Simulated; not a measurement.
# Rb2F6V2, PBE +U: a self-consistent calculation at fixed positions

Program: an electronic-structure code (development build), plane waves with its own PAW datasets. The cell matches entry 4344528 of the Crystallography Open Database, at 1.005 times its volume per atom.

## Input

Lengths are in Å, energies in eV and positions fractional. Keys for the starting density, mixing and convergence are left out.

```yaml
crystal:
  lattice:
    - [4.18915174, 4.18915174, 0.0]
    - [0.0, 4.18915174, 4.18915174]
    - [4.18915174, 0.0, 4.18915174]
  atoms:
    - { symbol: Rb, position: [0.0, 0.0, 0.0] }
    - { symbol: Rb, position: [0.5, 0.5, 0.5] }
    - { symbol: F, position: [0.0, 0.5, 0.5] }
    - { symbol: F, position: [0.5, 0.0, 0.0] }
    - { symbol: F, position: [0.0, 0.5, 0.0] }
    - { symbol: F, position: [0.5, 0.0, 0.5] }
    - { symbol: F, position: [0.0, 0.0, 0.5] }
    - { symbol: F, position: [0.5, 0.5, 0.0] }
    - { symbol: V, position: [0.25, 0.25, 0.25], spin: 2.0 }
    - { symbol: V, position: [0.75, 0.75, 0.75], spin: -2.0 }
kpoints:
  mp_grid: { grid: [4, 4, 4], shift: [0.0, 0.0, 0.0] }
magnetization:
  spin_polarized: true
scf:
  occupations: { method: fermi_dirac }
hamiltonian:
  pseudopotentials: { kind: paw }
  xc: pbe
  hubbard:
    projectors: all-electron-ortho-atomic
    sites: [{ species: V, l: d, u_eff: 1.3 }]
basis:
  ecutwfc: 420
```

## Result

- Free energy: -17218.5557 eV per cell, -1721.8556 eV per atom (its zero depends on the PAW datasets)
- Energy extrapolated to zero smearing: -17218.5557 eV per cell
- Valence electrons: 86
- k-points at the start of the run: 8
- Spin: collinear
- Total spin moment of the cell: about 0.0 μB

Electrons near each atom are the smooth valence density's integral over a sphere (radii in Å: Rb 1.40, F 0.96, V 1.40). The spheres may overlap, only waves up to 11 Å⁻¹ are summed, and the values aren't ionic charges. The spin moments are the program's own, from other spheres that don't overlap.

| Atom | Electrons | Spin moment, μB |
|---|---|---|
| Rb 1 | 7.49 | 0.00 |
| Rb 2 | 7.49 | 0.00 |
| F 3 | 6.73 | 0.00 |
| F 4 | 6.73 | 0.00 |
| F 5 | 6.73 | 0.00 |
| F 6 | 6.73 | 0.00 |
| F 7 | 6.73 | 0.00 |
| F 8 | 6.73 | 0.00 |
| V 9 | 12.22 | 2.24 |
| V 10 | 12.22 | -2.24 |

Long-wave Fourier components of the smooth valence density, as its integral over the cell times exp(-iG·r), in electrons:

| h k l | d, Å | Re | Im |
|---|---|---|---|
| 0 1 1 | 4.189 | -20.9 | 0.00 |
| 1 0 1 | 4.189 | -20.9 | 0.00 |
| 1 1 0 | 4.189 | -20.9 | 0.00 |
| 0 1 -1 | 2.962 | 13.9 | 0.00 |
| 1 0 -1 | 2.962 | 13.9 | 0.00 |
| 1 1 2 | 2.962 | 13.9 | 0.00 |
| 1 -1 0 | 2.962 | 13.9 | 0.00 |
| 1 2 1 | 2.962 | 13.9 | 0.00 |
| 2 1 1 | 2.962 | 13.9 | 0.00 |
| 0 0 2 | 2.419 | 20.4 | 0.00 |
| 0 2 0 | 2.419 | 20.4 | 0.00 |
| 2 0 0 | 2.419 | 20.4 | 0.00 |
| 2 2 2 | 2.419 | 20.4 | 0.00 |
| 0 2 2 | 2.095 | 41.7 | 0.00 |

This state isn't known to be the ground state.
